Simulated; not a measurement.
# Fe2Se2, PBE: a self-consistent calculation at fixed positions

Program: an electronic-structure code (development build), plane waves with its own PAW datasets. The cell is a known structure type with other elements put in, at an estimated volume, with no exact symmetry. It was generated, and needn't be a real material.

## Input

Lengths are in Å, energies in eV and positions fractional. Keys for the starting density, mixing and convergence are left out.

```yaml
crystal:
  lattice:
    - [3.839325, 0.006772, -0.005678]
    - [0.006772, 3.902133, 0.096818]
    - [-0.008312, 0.141737, 5.654594]
  atoms:
    - { symbol: Fe, position: [0.046788, 0.073617, 0.991191], spin: 2.92, spin_axis: [0.0, 0.0, 1.0] }
    - { symbol: Fe, position: [0.574443, 0.476968, 0.006616], spin: 2.92, spin_axis: [0.96967, 0.0, 0.24443] }
    - { symbol: Se, position: [0.991535, 0.53868, 0.281137] }
    - { symbol: Se, position: [0.453595, 0.99418, 0.687103] }
kpoints:
  mp_grid: { grid: [5, 5, 3], shift: [0.0, 0.5, 0.5] }
magnetization:
  noncollinear: true
  spin_orbit: false
scf:
  occupations: { method: fermi_dirac, width: 0.0389 }
hamiltonian:
  pseudopotentials: { kind: paw }
  xc: pbe
basis:
  ecutwfc: 420
```

## Result

The moments were held by a constraint that the input above leaves out: spin_locking {"lock_directions": true}.

- Free energy: -19898.8127 eV per cell, -4974.7032 eV per atom (its zero depends on the PAW datasets)
- Energy extrapolated to zero smearing: -19898.7996 eV per cell
- Valence electrons: 64
- k-points at the start of the run: 38
- Spin: spinor wavefunctions
- Total spin moment of the cell: about (2.8, 0.0, 3.6) μB

Electrons near each atom are the smooth valence density's integral over a sphere (radii in Å: Fe 1.40, Se 1.40). The spheres may overlap, only waves up to 11 Å⁻¹ are summed, and the values aren't ionic charges. The spin moments are the program's own, under a smooth weight round each atom that overlaps its neighbours', so an atom can show some of a neighbour's spin and they needn't add up to the total.

| Atom | Electrons | Spin moment (x, y, z), μB |
|---|---|---|
| Fe 1 | 15.51 | 0.01, 0.00, 2.61 |
| Fe 2 | 15.54 | 2.50, 0.00, 0.64 |
| Se 3 | 15.07 | 0.06, 0.00, 0.04 |
| Se 4 | 14.93 | 0.03, 0.00, 0.07 |

Long-wave Fourier components of the smooth valence density, as the integral over the cell of the density times exp(-iG·r), in electrons:

| h k l | d, Å | Re | Im |
|---|---|---|---|
| 0 0 1 | 5.649 | 20.4 | -0.60 |
| 0 1 0 | 3.898 | -0.86 | -4.18 |
| 1 0 0 | 3.839 | 1.33 | -0.83 |
| 0 1 1 | 3.286 | -0.85 | 14.8 |
| 1 0 -1 | 3.180 | -1.28 | 22.9 |
| 1 0 1 | 3.171 | 6.72 | -16.8 |
| 0 1 -1 | 3.136 | -5.77 | -29.6 |
| 0 0 2 | 2.825 | 4.85 | -3.18 |
| 1 1 0 | 2.740 | -1.69 | -12.2 |
| 1 -1 0 | 2.731 | -0.27 | -9.94 |
| 1 1 1 | 2.498 | 27.0 | -8.48 |
| 1 -1 -1 | 2.495 | 24.3 | -3.33 |
| 1 1 -1 | 2.434 | 17.0 | -10.0 |
| 1 -1 1 | 2.424 | 22.1 | -2.01 |
